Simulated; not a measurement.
# Ho2Al2F8O4, r2SCAN: a self-consistent calculation at fixed positions

Program: an electronic-structure code (development build), plane waves with its own PAW datasets. The cell is a known structure type with other elements put in, at an estimated volume. It was generated, and needn't be a real material.

## Input

Lengths are in Å, energies in eV and positions fractional. Keys for the starting density, mixing and convergence are left out.

```yaml
crystal:
  lattice:
    - [4.959169, 0.0, 0.0]
    - [-2.346038, 6.421281, 0.0]
    - [-0.593484, -1.655208, 6.78079]
  atoms:
    - { symbol: Ho, position: [0.3562, 0.3876, 0.2225] }
    - { symbol: Ho, position: [0.6438, 0.6124, 0.7775] }
    - { symbol: Al, position: [0.9945, 0.8281, 0.3384] }
    - { symbol: Al, position: [0.0055, 0.1719, 0.6616] }
    - { symbol: F, position: [0.2315, 0.6851, 0.2942] }
    - { symbol: F, position: [0.7685, 0.3149, 0.7058] }
    - { symbol: F, position: [0.1998, 0.0205, 0.208] }
    - { symbol: F, position: [0.8002, 0.9795, 0.792] }
    - { symbol: F, position: [0.7342, 0.6746, 0.1146] }
    - { symbol: F, position: [0.2658, 0.3254, 0.8854] }
    - { symbol: F, position: [0.2343, 0.3701, 0.5394] }
    - { symbol: F, position: [0.7657, 0.6299, 0.4606] }
    - { symbol: O, position: [0.7835, 0.2524, 0.1499] }
    - { symbol: O, position: [0.2165, 0.7476, 0.8501] }
    - { symbol: O, position: [0.2202, 0.9948, 0.5884] }
    - { symbol: O, position: [0.7798, 0.0052, 0.4116] }
kpoints:
  mp_grid: { grid: [4, 3, 3], shift: [0.5, 0.5, 0.5] }
magnetization:
  spin_polarized: false
scf:
  occupations: { method: gaussian, width: 0.0719 }
  lower_state_search: standard
hamiltonian:
  pseudopotentials: { kind: paw }
  xc: r2scan
basis:
  ecutwfc: 500
```

## Result

- Free energy: -32499.1872 eV per cell, -2031.1992 eV per atom (its zero depends on the PAW datasets)
- Energy extrapolated to zero smearing: -32499.0965 eV per cell
- Valence electrons: 128
- k-points at the start of the run: 18
- Spin: not polarised

Electrons near each atom are the smooth valence density's integral over a sphere (radii in Å: Ho 1.40, Al 1.40, F 0.96, O 0.95). The spheres may overlap, only waves up to 11 Å⁻¹ are summed, and the values aren't ionic charges.

| Atom | Electrons |
|---|---|
| Ho 1 | 18.59 |
| Ho 2 | 18.59 |
| Al 3 | 4.27 |
| Al 4 | 4.27 |
| F 5 | 6.79 |
| F 6 | 6.79 |
| F 7 | 6.77 |
| F 8 | 6.77 |
| F 9 | 6.80 |
| F 10 | 6.80 |
| F 11 | 6.80 |
| F 12 | 6.80 |
| O 13 | 5.26 |
| O 14 | 5.26 |
| O 15 | 5.52 |
| O 16 | 5.52 |

Long-wave Fourier components of the smooth valence density, as its integral over the cell times exp(-iG·r), in electrons:

| h k l | d, Å | Re | Im |
|---|---|---|---|
| 0 0 1 | 6.781 | -1.82 | 0.00 |
| 0 1 0 | 6.238 | -21.8 | 0.00 |
| 0 1 -1 | 5.253 | 3.38 | 0.00 |
| 1 0 0 | 4.595 | -8.39 | 0.00 |
| 1 -1 0 | 4.593 | 38.3 | 0.00 |
| 1 0 -1 | 4.131 | 16.9 | 0.00 |
| 0 1 1 | 4.129 | -13.3 | 0.00 |
| 1 -1 1 | 3.822 | 2.07 | 0.00 |
| 1 -1 -1 | 3.784 | 3.83 | 0.00 |
| 1 0 1 | 3.544 | -27.5 | 0.00 |
| 0 0 2 | 3.390 | -34.7 | 0.00 |
| 0 1 -2 | 3.328 | 26.9 | 0.00 |
| 1 1 0 | 3.183 | 3.69 | 0.00 |
| 1 1 -1 | 3.182 | -17.6 | 0.00 |

This state isn't known to be the ground state.
